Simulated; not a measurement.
# Hg2Cu4S8, PBE with on-site exact exchange: a self-consistent calculation at fixed positions

Program: an electronic-structure code (development build), plane waves with its own PAW datasets. The cell is a known structure type with other elements put in, at an estimated volume. It was generated, and needn't be a real material.

## Input

Lengths are in Å, energies in eV and positions fractional. Keys for the starting density, mixing and convergence are left out.

```yaml
crystal:
  lattice:
    - [5.39824848, 5.39824848, 0.0]
    - [8.09737222, 2.69912374, -5.01522066]
    - [2.69912374, 8.09737222, -5.01522066]
  atoms:
    - { symbol: Hg, position: [0.0, 0.0, 0.0] }
    - { symbol: Hg, position: [0.5, 0.5, 0.5] }
    - { symbol: Cu, position: [0.0, 0.5, 0.5], spin: 1.0 }
    - { symbol: Cu, position: [0.5, 0.0, 0.0], spin: 1.0 }
    - { symbol: Cu, position: [0.25, 0.0, 0.5], spin: -1.0 }
    - { symbol: Cu, position: [0.75, 0.5, 0.0], spin: -1.0 }
    - { symbol: S, position: [0.04445, 0.36475, 0.36045] }
    - { symbol: S, position: [0.54445, 0.86475, 0.86045] }
    - { symbol: S, position: [0.22305, 0.90705, 0.36775] }
    - { symbol: S, position: [0.72305, 0.40705, 0.86775] }
    - { symbol: S, position: [0.00515, 0.86045, 0.86475] }
    - { symbol: S, position: [0.50515, 0.36045, 0.36475] }
    - { symbol: S, position: [0.22735, 0.36775, 0.90705] }
    - { symbol: S, position: [0.72735, 0.86775, 0.40705] }
kpoints:
  mp_grid: { grid: [4, 3, 3], shift: [0.0, 0.5, 0.5] }
magnetization:
  spin_polarized: true
scf:
  occupations: { method: gaussian, width: 0.022 }
hamiltonian:
  pseudopotentials: { kind: paw }
  xc: pbe
  hubbard:
    projectors: all-electron-ortho-atomic
    sites: [{ species: Cu, l: d, exx: { coeff: 0.24 } }]
basis:
  ecutwfc: 420
```

## Result

- Free energy: -61296.0719 eV per cell, -4378.2908 eV per atom (its zero depends on the PAW datasets)
- Energy extrapolated to zero smearing: -61296.0705 eV per cell
- Valence electrons: 164
- k-points at the start of the run: 19
- Spin: collinear, with every site's spin moment under 0.01 μB

Electrons near each atom are the smooth valence density's integral over a sphere (radii in Å: Hg 1.40, Cu 1.40, S 1.32). The spheres may overlap, only waves up to 11 Å⁻¹ are summed, and the values aren't ionic charges.

| Atom | Electrons |
|---|---|
| Hg 1 | 18.67 |
| Hg 2 | 18.67 |
| Cu 3 | 18.92 |
| Cu 4 | 18.92 |
| Cu 5 | 18.93 |
| Cu 6 | 18.93 |
| S 7 | 5.27 |
| S 8 | 5.27 |
| S 9 | 5.27 |
| S 10 | 5.27 |
| S 11 | 5.27 |
| S 12 | 5.27 |
| S 13 | 5.27 |
| S 14 | 5.27 |

Long-wave Fourier components of the smooth valence density, as its integral over the cell times exp(-iG·r), in electrons:

| h k l | d, Å | Re | Im |
|---|---|---|---|
| 0 1 1 | 5.015 | 27.6 | 0.00 |
| 1 0 1 | 4.753 | -3.94 | 33.2 |
| 1 1 0 | 4.753 | -3.94 | -33.2 |
| 1 2 1 | 4.753 | -3.93 | 33.2 |
| 1 1 2 | 4.753 | -3.94 | -33.2 |
| 2 2 2 | 3.817 | 29.6 | 0.00 |
| 0 1 -1 | 3.817 | 29.6 | 0.00 |
| 2 3 3 | 3.037 | 83.4 | -20.4 |
| 0 0 2 | 3.037 | 83.4 | 20.4 |
| 0 2 0 | 3.037 | 83.4 | 20.4 |
| 2 1 1 | 3.037 | 83.4 | 20.4 |
| 1 0 -1 | 2.842 | -2.54 | 28.3 |
| 1 3 2 | 2.842 | -2.54 | -28.2 |
| 1 -1 0 | 2.842 | -2.53 | -28.2 |

This state isn't known to be the ground state.
